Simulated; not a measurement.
# Lu2V2O8, a composed functional: a self-consistent calculation at fixed positions

Program: an electronic-structure code (development build), plane waves with its own PAW datasets. The cell matches entry 9013522 of the Crystallography Open Database, at 0.997 times its volume per atom.

## Input

Lengths are in Å, energies in eV and positions fractional. Keys for the starting density, mixing and convergence are left out.

```yaml
crystal:
  lattice:
    - [-3.51184127, 3.51184127, 3.1251107]
    - [3.51184127, -3.51184127, 3.1251107]
    - [3.51184127, 3.51184127, -3.1251107]
  atoms:
    - { symbol: Lu, position: [0.875, 0.125, 0.75] }
    - { symbol: Lu, position: [0.125, 0.875, 0.25] }
    - { symbol: V, position: [0.625, 0.375, 0.25] }
    - { symbol: V, position: [0.375, 0.625, 0.75] }
    - { symbol: O, position: [0.6442, 0.2068, 0.4374] }
    - { symbol: O, position: [0.2068, 0.2694, 0.5626] }
    - { symbol: O, position: [0.2694, 0.2068, 0.0626] }
    - { symbol: O, position: [0.2068, 0.6442, 0.9374] }
    - { symbol: O, position: [0.3558, 0.7932, 0.5626] }
    - { symbol: O, position: [0.7932, 0.3558, 0.0626] }
    - { symbol: O, position: [0.7306, 0.7932, 0.9374] }
    - { symbol: O, position: [0.7932, 0.7306, 0.4374] }
kpoints:
  mp_grid: { grid: [4, 4, 4], shift: [0.0, 0.0, 0.0] }
magnetization:
  spin_polarized: false
scf:
  occupations: { method: gaussian, width: 0.254 }
  lower_state_search: "off"
hamiltonian:
  pseudopotentials: { kind: paw }
  xc: { exchange: rpw86, correlation: pbe }
basis:
  ecutwfc: 420
```

## Result

- Free energy: -40076.4104 eV per cell, -3339.7009 eV per atom (its zero depends on the PAW datasets)
- Energy extrapolated to zero smearing: -40076.4104 eV per cell
- Valence electrons: 124
- k-points at the start of the run: 13
- Spin: not polarised

Electrons near each atom are the smooth valence density's integral over a sphere (radii in Å: Lu 1.40, V 1.40, O 0.95). The spheres may overlap, only waves up to 11 Å⁻¹ are summed, and the values aren't ionic charges.

| Atom | Electrons |
|---|---|
| Lu 1 | 22.90 |
| Lu 2 | 22.90 |
| V 3 | 15.22 |
| V 4 | 15.22 |
| O 5 | 5.78 |
| O 6 | 5.78 |
| O 7 | 5.78 |
| O 8 | 5.78 |
| O 9 | 5.78 |
| O 10 | 5.78 |
| O 11 | 5.78 |
| O 12 | 5.78 |

Long-wave Fourier components of the smooth valence density, as its integral over the cell times exp(-iG·r), in electrons:

| h k l | d, Å | Re | Im |
|---|---|---|---|
| 0 1 0 | 4.669 | 12.5 | 0.00 |
| 0 1 -1 | 4.669 | -12.5 | 0.00 |
| 1 0 0 | 4.669 | 12.5 | 0.00 |
| 1 0 -1 | 4.669 | 12.5 | 0.00 |
| 1 -1 1 | 3.512 | -60.8 | 0.00 |
| 1 -1 -1 | 3.512 | 60.8 | 0.00 |
| 1 0 1 | 2.807 | -2.69 | 0.00 |
| 0 1 1 | 2.807 | 2.69 | 0.00 |
| 0 1 -2 | 2.807 | -2.69 | 0.00 |
| 1 0 -2 | 2.807 | -2.69 | 0.00 |
| 1 -2 0 | 2.807 | -2.69 | 0.00 |
| 1 -2 1 | 2.807 | -2.69 | 0.00 |
| 2 -1 0 | 2.807 | -2.69 | 0.00 |
| 2 -1 -1 | 2.807 | 2.69 | 0.00 |

This state isn't known to be the ground state.
